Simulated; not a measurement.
# LaC3H9, r2SCAN: a self-consistent calculation at fixed positions

Program: an electronic-structure code (development build), plane waves with its own PAW datasets. The system is an isolated atom, molecule or cluster in a periodic box.

## Input

Lengths are in Å, energies in eV and positions fractional. Keys for the starting density, mixing and convergence are left out.

```yaml
crystal:
  lattice:
    - [15.368026, 0.0, 0.0]
    - [0.0, 15.368026, 0.0]
    - [0.0, 0.0, 15.368026]
  atoms:
    - { symbol: La, position: [0.5, 0.5, 0.5] }
    - { symbol: C, position: [0.687829391, 0.5, 0.5] }
    - { symbol: H, position: [0.71123513, 0.5, 0.566953245] }
    - { symbol: H, position: [0.71123513, 0.442016789, 0.466523378] }
    - { symbol: H, position: [0.71123513, 0.557983211, 0.466523378] }
    - { symbol: C, position: [0.406085304, 0.662665024, 0.5] }
    - { symbol: H, position: [0.394382435, 0.682934989, 0.566953245] }
    - { symbol: H, position: [0.444597369, 0.711926594, 0.466523378] }
    - { symbol: H, position: [0.344167501, 0.653943383, 0.466523378] }
    - { symbol: C, position: [0.406085304, 0.337334976, 0.5] }
    - { symbol: H, position: [0.394382435, 0.317065011, 0.566953245] }
    - { symbol: H, position: [0.344167501, 0.346056617, 0.466523378] }
    - { symbol: H, position: [0.444597369, 0.288073406, 0.466523378] }
kpoints:
  mp_grid: { grid: [1, 1, 1], shift: [0.0, 0.0, 0.0] }
magnetization:
  spin_polarized: false
scf:
  occupations: { method: fermi_dirac }
  lower_state_search: "off"
hamiltonian:
  pseudopotentials: { kind: paw }
  xc: r2scan
basis:
  ecutwfc: 500
```

## Result

- Free energy: -7162.2757 eV per cell, -550.9443 eV per atom (its zero depends on the PAW datasets)
- Energy extrapolated to zero smearing: -7162.2753 eV per cell
- Valence electrons: 32
- k-points at the start of the run: 1
- Spin: not polarised

Electrons near each atom are the smooth valence density's integral over a sphere (radii in Å: La 1.40, C 1.06, H 0.66). The spheres may overlap, only waves up to 11 Å⁻¹ are summed, and the values aren't ionic charges.

| Atom | Electrons |
|---|---|
| La 1 | 8.04 |
| C 2 | 4.32 |
| H 3 | 0.87 |
| H 4 | 0.87 |
| H 5 | 0.87 |
| C 6 | 4.32 |
| H 7 | 0.87 |
| H 8 | 0.87 |
| H 9 | 0.87 |
| C 10 | 4.32 |
| H 11 | 0.87 |
| H 12 | 0.87 |
| H 13 | 0.87 |

Long-wave Fourier components of the smooth valence density, as its integral over the cell times exp(-iG·r), in electrons:

| h k l | d, Å | Re | Im |
|---|---|---|---|
| 0 0 1 | 15.368 | -30.9 | -0.02 |
| 0 1 0 | 15.368 | -23.5 | 0.00 |
| 1 0 0 | 15.368 | -23.5 | -1.45 |
| 0 1 1 | 10.867 | 22.7 | -0.01 |
| 0 1 -1 | 10.867 | 22.7 | 0.01 |
| 1 0 1 | 10.867 | 22.7 | 1.38 |
| 1 0 -1 | 10.867 | 22.7 | 1.41 |
| 1 1 0 | 10.867 | 16.8 | -2.57 |
| 1 -1 0 | 10.867 | 16.8 | -2.57 |
| 1 1 1 | 8.873 | -16.2 | 2.50 |
| 1 1 -1 | 8.873 | -16.3 | 2.43 |
| 1 -1 1 | 8.873 | -16.2 | 2.50 |
| 1 -1 -1 | 8.873 | -16.3 | 2.43 |
| 0 0 2 | 7.684 | 27.8 | 0.18 |

This state isn't known to be the ground state.
